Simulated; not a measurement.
# Li5O5Sb, RPBE with spin-orbit coupling: a self-consistent calculation at fixed positions

Program: an electronic-structure code (development build), plane waves with its own PAW datasets. The cell is strained, with displaced atoms. It was generated, and needn't be a real material.

## Input

Lengths are in Å, energies in eV and positions fractional. Keys for the starting density, mixing and convergence are left out.

```yaml
crystal:
  lattice:
    - [0.08286, 3.797991, -0.07552]
    - [4.700004, -1.797875, 0.081585]
    - [1.793303, 0.143084, -5.478954]
  atoms:
    - { symbol: Li, position: [0.309824, 0.626822, 0.861952] }
    - { symbol: Li, position: [0.692344, 0.3946, 0.142981] }
    - { symbol: O, position: [0.142841, 0.280705, 0.185487] }
    - { symbol: O, position: [0.869073, 0.726051, 0.811156] }
    - { symbol: Sb, position: [0.010718, 0.010279, 0.99242] }
    - { symbol: O, position: [0.171929, 0.325746, 0.681031] }
    - { symbol: O, position: [0.83489, 0.694431, 0.314218] }
    - { symbol: Li, position: [0.006775, 0.001079, 0.500637] }
    - { symbol: Li, position: [0.292166, 0.565063, 0.343998] }
    - { symbol: Li, position: [0.699594, 0.427169, 0.665489] }
    - { symbol: O, position: [0.502163, 0.002806, 0.004961] }
kpoints:
  mp_grid: { grid: [5, 4, 4], shift: [0.5, 0.5, 0.5] }
magnetization:
  noncollinear: true
  spin_orbit: true
scf:
  occupations: { method: fermi_dirac, width: 0.0703 }
hamiltonian:
  pseudopotentials: { kind: paw_fr }
  xc: rpbe
basis:
  ecutwfc: 420
```

## Result

- Free energy: -10375.2967 eV per cell, -943.2088 eV per atom (its zero depends on the PAW datasets)
- Energy extrapolated to zero smearing: -10375.2967 eV per cell
- Valence electrons: 60
- k-points at the start of the run: 40
- Spin: spinor wavefunctions, with every site's spin moment under 0.01 μB

Electrons near each atom are the smooth valence density's integral over a sphere (radii in Å: Li 1.40, O 0.95, Sb 1.40). The spheres may overlap, only waves up to 11 Å⁻¹ are summed, and the values aren't ionic charges.

| Atom | Electrons |
|---|---|
| Li 1 | 3.83 |
| Li 2 | 3.82 |
| O 3 | 5.84 |
| O 4 | 5.84 |
| Sb 5 | 14.43 |
| O 6 | 5.81 |
| O 7 | 5.78 |
| Li 8 | 3.76 |
| Li 9 | 4.02 |
| Li 10 | 3.96 |
| O 11 | 5.93 |

Long-wave Fourier components of the smooth valence density, as its integral over the cell times exp(-iG·r), in electrons:

| h k l | d, Å | Re | Im |
|---|---|---|---|
| 0 0 1 | 5.492 | 15.6 | 0.38 |
| 0 1 0 | 4.518 | 4.98 | -0.36 |
| 0 1 1 | 4.157 | 13.5 | -0.49 |
| 1 0 0 | 3.534 | 15.8 | -1.05 |
| 1 -1 0 | 3.462 | 17.2 | -0.06 |
| 1 0 1 | 3.206 | 3.16 | 0.17 |
| 0 1 -1 | 3.066 | 13.8 | -0.69 |
| 1 -1 -1 | 3.040 | 1.34 | -0.26 |
| 1 -1 1 | 2.829 | 1.76 | -0.22 |
| 1 0 -1 | 2.783 | 1.55 | -0.88 |
| 0 0 2 | 2.746 | -0.10 | 0.32 |
| 0 1 2 | 2.741 | 3.79 | 0.20 |
| 1 1 1 | 2.443 | 0.90 | -0.29 |
| 1 1 0 | 2.393 | -3.92 | 0.01 |

This state isn't known to be the ground state.
